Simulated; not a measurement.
# Sb2Te4Ni4, r2SCAN +U: a self-consistent calculation at fixed positions

Program: an electronic-structure code (development build), plane waves with its own PAW datasets. The cell matches entry 1533053 of the Crystallography Open Database, at 1.036 times its volume per atom.

## Input

Lengths are in Å, energies in eV and positions fractional. Keys for the starting density, mixing and convergence are left out.

```yaml
crystal:
  lattice:
    - [3.949006, 0.0, 0.0]
    - [-1.974503, 3.419943, 0.0]
    - [0.0, 0.0, 15.818285]
  atoms:
    - { symbol: Sb, position: [0.3333, 0.6667, 0.25] }
    - { symbol: Sb, position: [0.6666, 0.3333, 0.75] }
    - { symbol: Te, position: [0.3333, 0.6667, 0.58729] }
    - { symbol: Te, position: [0.6666, 0.3333, 0.08729] }
    - { symbol: Te, position: [0.3333, 0.6667, 0.91271] }
    - { symbol: Te, position: [0.6667, 0.3334, 0.41271] }
    - { symbol: Ni, position: [0.0, 0.0, 0.1658] }
    - { symbol: Ni, position: [0.0, 0.0, 0.6658] }
    - { symbol: Ni, position: [0.0, 0.0, 0.3342] }
    - { symbol: Ni, position: [0.0, 0.0, 0.8342] }
kpoints:
  mp_grid: { grid: [5, 5, 2], shift: [0.0, 0.0, 0.5] }
magnetization:
  spin_polarized: false
scf:
  occupations: { method: gaussian, width: 0.1585 }
hamiltonian:
  pseudopotentials: { kind: paw }
  xc: r2scan
  hubbard:
    sites: [{ species: Ni, l: d, u: 7.11, j: 0.96 }]
    projectors: atomic
basis:
  ecutwfc: 500
```

## Result

- Free energy: -64352.6962 eV per cell, -6435.2696 eV per atom (its zero depends on the PAW datasets)
- Energy extrapolated to zero smearing: -64352.6498 eV per cell
- Valence electrons: 166
- k-points at the start of the run: 25
- Spin: not polarised

Electrons near each atom are the smooth valence density's integral over a sphere (radii in Å: Sb 1.40, Te 1.40, Ni 1.38). The spheres may overlap, only waves up to 11 Å⁻¹ are summed, and the values aren't ionic charges.

| Atom | Electrons |
|---|---|
| Sb 1 | 13.11 |
| Sb 2 | 13.11 |
| Te 3 | 14.09 |
| Te 4 | 14.09 |
| Te 5 | 14.09 |
| Te 6 | 14.09 |
| Ni 7 | 17.88 |
| Ni 8 | 17.88 |
| Ni 9 | 17.88 |
| Ni 10 | 17.88 |

Eigenvalues of the Hubbard occupation matrices (for one spin):

- Ni 7 3d: 0.86 0.86 0.97 0.97 0.97
- Ni 8 3d: 0.86 0.86 0.97 0.97 0.97
- Ni 9 3d: 0.86 0.86 0.97 0.97 0.97
- Ni 10 3d: 0.86 0.86 0.97 0.97 0.97

Long-wave Fourier components of the smooth valence density, as its integral over the cell times exp(-iG·r), in electrons:

| h k l | d, Å | Re | Im |
|---|---|---|---|
| 0 0 2 | 7.909 | -34.4 | 0.00 |
| 0 0 4 | 3.955 | -37.0 | 0.00 |
| 0 1 0 | 3.420 | 27.7 | 0.00 |
| 1 0 0 | 3.420 | 27.7 | -0.01 |
| 1 -1 0 | 3.420 | 27.7 | -0.01 |
| 0 1 1 | 3.343 | -1.83 | 0.00 |
| 0 1 -1 | 3.343 | 1.83 | -0.01 |
| 1 0 1 | 3.343 | 1.83 | -0.01 |
| 1 0 -1 | 3.343 | -1.84 | 0.00 |
| 1 -1 1 | 3.343 | -1.83 | 0.00 |
| 1 -1 -1 | 3.343 | 1.83 | 0.00 |
| 0 1 2 | 3.139 | -27.2 | 0.00 |
| 0 1 -2 | 3.139 | -27.2 | 0.01 |
| 1 0 2 | 3.139 | -27.2 | 0.01 |

This state isn't known to be the ground state.
